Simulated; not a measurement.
# Au2TbGe2, a composed functional: a self-consistent calculation at fixed positions

Program: an electronic-structure code (development build), plane waves with its own PAW datasets. The cell is a known structure type with other elements put in, then strained and with its atoms displaced. It was generated, and needn't be a real material.

## Input

Lengths are in Å, energies in eV and positions fractional. Keys for the starting density, mixing and convergence are left out.

```yaml
crystal:
  lattice:
    - [0.039885, 4.452774, -0.004646]
    - [4.320686, 0.039885, 0.032071]
    - [2.143078, 2.251719, -5.058892]
  atoms:
    - { symbol: Au, position: [0.7604, 0.253368, 0.483656] }
    - { symbol: Au, position: [0.258476, 0.744658, 0.497041] }
    - { symbol: Tb, position: [0.008097, 0.009199, 0.987571] }
    - { symbol: Ge, position: [0.370056, 0.377296, 0.25436] }
    - { symbol: Ge, position: [0.633085, 0.623209, 0.729818] }
kpoints:
  mp_grid: { grid: [5, 5, 4], shift: [0.5, 0.0, 0.0] }
magnetization:
  spin_polarized: false
scf:
  occupations: { method: cold, width: 0.0107 }
hamiltonian:
  pseudopotentials: { kind: paw }
  xc: { exchange: r2scan, correlation: pbesol }
basis:
  ecutwfc: 500
```

## Result

- Free energy: -44936.1689 eV per cell, -8987.2338 eV per atom (its zero depends on the PAW datasets)
- Energy extrapolated to zero smearing: -44936.1688 eV per cell
- Valence electrons: 85
- k-points at the start of the run: 51
- Spin: not polarised

Electrons near each atom are the smooth valence density's integral over a sphere (radii in Å: Au 1.40, Tb 1.40, Ge 1.40). The spheres may overlap, only waves up to 11 Å⁻¹ are summed, and the values aren't ionic charges.

| Atom | Electrons |
|---|---|
| Au 1 | 18.15 |
| Au 2 | 18.16 |
| Tb 3 | 16.68 |
| Ge 4 | 13.29 |
| Ge 5 | 13.28 |

Long-wave Fourier components of the smooth valence density, as its integral over the cell times exp(-iG·r), in electrons:

| h k l | d, Å | Re | Im |
|---|---|---|---|
| 0 0 1 | 5.072 | -18.1 | -0.81 |
| 1 0 1 | 4.080 | -0.25 | -0.23 |
| 1 0 0 | 4.073 | -1.06 | -0.57 |
| 0 1 0 | 3.996 | -2.91 | -0.79 |
| 0 1 1 | 3.953 | -0.85 | -0.44 |
| 1 1 1 | 3.129 | 7.30 | 0.21 |
| 1 -1 0 | 3.072 | 7.35 | 1.50 |
| 1 0 2 | 2.696 | 23.0 | 2.28 |
| 1 0 -1 | 2.690 | 23.6 | -2.09 |
| 0 1 -1 | 2.682 | 25.4 | -2.21 |
| 1 1 0 | 2.674 | 30.9 | -2.25 |
| 1 1 2 | 2.652 | 28.9 | 1.71 |
| 0 1 2 | 2.644 | 26.0 | 2.60 |
| 1 -1 1 | 2.642 | 30.6 | 0.76 |

This state isn't known to be the ground state.
